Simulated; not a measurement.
# Mo4Zr2, r2SCAN: a self-consistent calculation at fixed positions

Program: an electronic-structure code (development build), plane waves with its own PAW datasets. The cell is strained, with displaced atoms. It was generated, and needn't be a real material.

## Input

Lengths are in Å, energies in eV and positions fractional. Keys for the starting density, mixing and convergence are left out.

```yaml
crystal:
  lattice:
    - [-0.012634, 3.781158, 3.762793]
    - [3.821826, -0.05042, 3.800578]
    - [3.752494, 3.749612, 0.018912]
  atoms:
    - { symbol: Mo, position: [0.630791, 0.622932, 0.589742] }
    - { symbol: Mo, position: [0.160115, 0.576496, 0.615313] }
    - { symbol: Mo, position: [0.596924, 0.631, 0.083221] }
    - { symbol: Mo, position: [0.600257, 0.121649, 0.723766] }
    - { symbol: Zr, position: [0.974742, 0.054895, 0.971545] }
    - { symbol: Zr, position: [0.210673, 0.306686, 0.263665] }
kpoints:
  mp_grid: { grid: [4, 4, 4], shift: [0.0, 0.0, 0.0] }
magnetization:
  spin_polarized: false
scf:
  occupations: { method: gaussian, width: 0.0376 }
  lower_state_search: "off"
hamiltonian:
  pseudopotentials: { kind: paw }
  xc: r2scan
basis:
  ecutwfc: 500
```

## Result

- Free energy: -28258.4527 eV per cell, -4709.7421 eV per atom (its zero depends on the PAW datasets)
- Energy extrapolated to zero smearing: -28258.4493 eV per cell
- Valence electrons: 80
- k-points at the start of the run: 36
- Spin: not polarised

Electrons near each atom are the smooth valence density's integral over a sphere (radii in Å: Mo 1.40, Zr 1.40). The spheres may overlap, only waves up to 11 Å⁻¹ are summed, and the values aren't ionic charges.

| Atom | Electrons |
|---|---|
| Mo 1 | 12.98 |
| Mo 2 | 13.00 |
| Mo 3 | 13.07 |
| Mo 4 | 13.10 |
| Zr 5 | 10.10 |
| Zr 6 | 10.14 |

Long-wave Fourier components of the smooth valence density, as the integral over the cell of the density times exp(-iG·r), in electrons:

| h k l | d, Å | Re | Im |
|---|---|---|---|
| 0 1 0 | 4.431 | -11.5 | 1.82 |
| 1 0 0 | 4.373 | -8.19 | 4.13 |
| 1 1 1 | 4.354 | -4.20 | -4.69 |
| 0 0 1 | 4.325 | -1.77 | 10.7 |
| 0 1 1 | 3.792 | 9.56 | 0.98 |
| 1 0 1 | 3.790 | -5.45 | 1.42 |
| 1 1 0 | 3.772 | -1.46 | -0.68 |
| 1 -1 0 | 2.710 | 9.60 | 9.11 |
| 1 2 1 | 2.695 | 8.75 | 2.29 |
| 0 1 -1 | 2.680 | 10.6 | -5.66 |
| 2 1 1 | 2.667 | 8.81 | 2.27 |
| 1 0 -1 | 2.655 | 7.94 | 7.08 |
| 1 1 2 | 2.652 | 8.14 | -11.9 |
| 0 2 1 | 2.310 | 12.1 | 7.61 |

This state isn't known to be the ground state.
